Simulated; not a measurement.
# Au4S4, a composed functional: a self-consistent calculation at fixed positions

Program: an electronic-structure code (development build), plane waves with its own PAW datasets. The cell is a known structure type with other elements put in, at an estimated volume. It was generated, and needn't be a real material.

## Input

Lengths are in Å, energies in eV and positions fractional. Keys for the starting density, mixing and convergence are left out.

```yaml
crystal:
  lattice:
    - [1.827384, 3.16512, 0.0]
    - [-1.827384, 3.16512, 0.0]
    - [0.0, 0.0, 15.801644]
  atoms:
    - { symbol: Au, position: [0.33333, 0.33334, 0.17] }
    - { symbol: Au, position: [0.66666, 0.66667, 0.67] }
    - { symbol: Au, position: [0.33333, 0.33334, 0.33] }
    - { symbol: Au, position: [0.66667, 0.66667, 0.83] }
    - { symbol: S, position: [0.33333, 0.33334, 0.6] }
    - { symbol: S, position: [0.66666, 0.66667, 0.1] }
    - { symbol: S, position: [0.33333, 0.33334, 0.9] }
    - { symbol: S, position: [0.66667, 0.66667, 0.4] }
kpoints:
  mp_grid: { grid: [3, 3, 1], shift: [0, 0, 0] }
magnetization:
  spin_polarized: false
scf:
  occupations: { method: fermi_dirac }
hamiltonian:
  pseudopotentials: { kind: paw }
  xc: { preset: r2scan0, exx: 0.391 }
basis:
  ecutwfc: 500
```

## Result

The hybrid ran on the mesh above. Its free energy and density were then corrected to a 6×6×2 mesh, by adding the change that an r2SCAN run showed between the two meshes.

- Free energy: -56250.7890 eV per cell, -7031.3486 eV per atom (its zero depends on the PAW datasets)
- Valence electrons: 100
- k-points at the start of the run: 3
- Spin: not polarised

Electrons near each atom are the smooth valence density's integral over a sphere (radii in Å: Au 1.40, S 1.32). The spheres may overlap, only waves up to 11 Å⁻¹ are summed, and the values aren't ionic charges.

| Atom | Electrons |
|---|---|
| Au 1 | 18.04 |
| Au 2 | 18.04 |
| Au 3 | 18.04 |
| Au 4 | 18.04 |
| S 5 | 5.32 |
| S 6 | 5.32 |
| S 7 | 5.32 |
| S 8 | 5.32 |

Long-wave Fourier components of the smooth valence density, as its integral over the cell times exp(-iG·r), in electrons:

| h k l | d, Å | Re | Im |
|---|---|---|---|
| 0 0 2 | 7.901 | -31.0 | 0.00 |
| 0 0 4 | 3.950 | -35.9 | 0.00 |
| 0 1 0 | 3.165 | -30.0 | 0.00 |
| 1 0 0 | 3.165 | -30.0 | 0.00 |
| 1 1 0 | 3.165 | -30.0 | 0.00 |
| 0 1 1 | 3.103 | -31.0 | 0.00 |
| 0 1 -1 | 3.103 | 31.0 | 0.00 |
| 1 0 1 | 3.103 | -31.0 | 0.00 |
| 1 0 -1 | 3.103 | 31.0 | 0.00 |
| 1 1 1 | 3.103 | 31.0 | 0.00 |
| 1 1 -1 | 3.103 | -31.0 | 0.00 |
| 0 1 2 | 2.938 | 10.8 | 0.00 |
| 0 1 -2 | 2.938 | 10.8 | 0.00 |
| 1 0 2 | 2.938 | 10.8 | 0.00 |

This state isn't known to be the ground state.
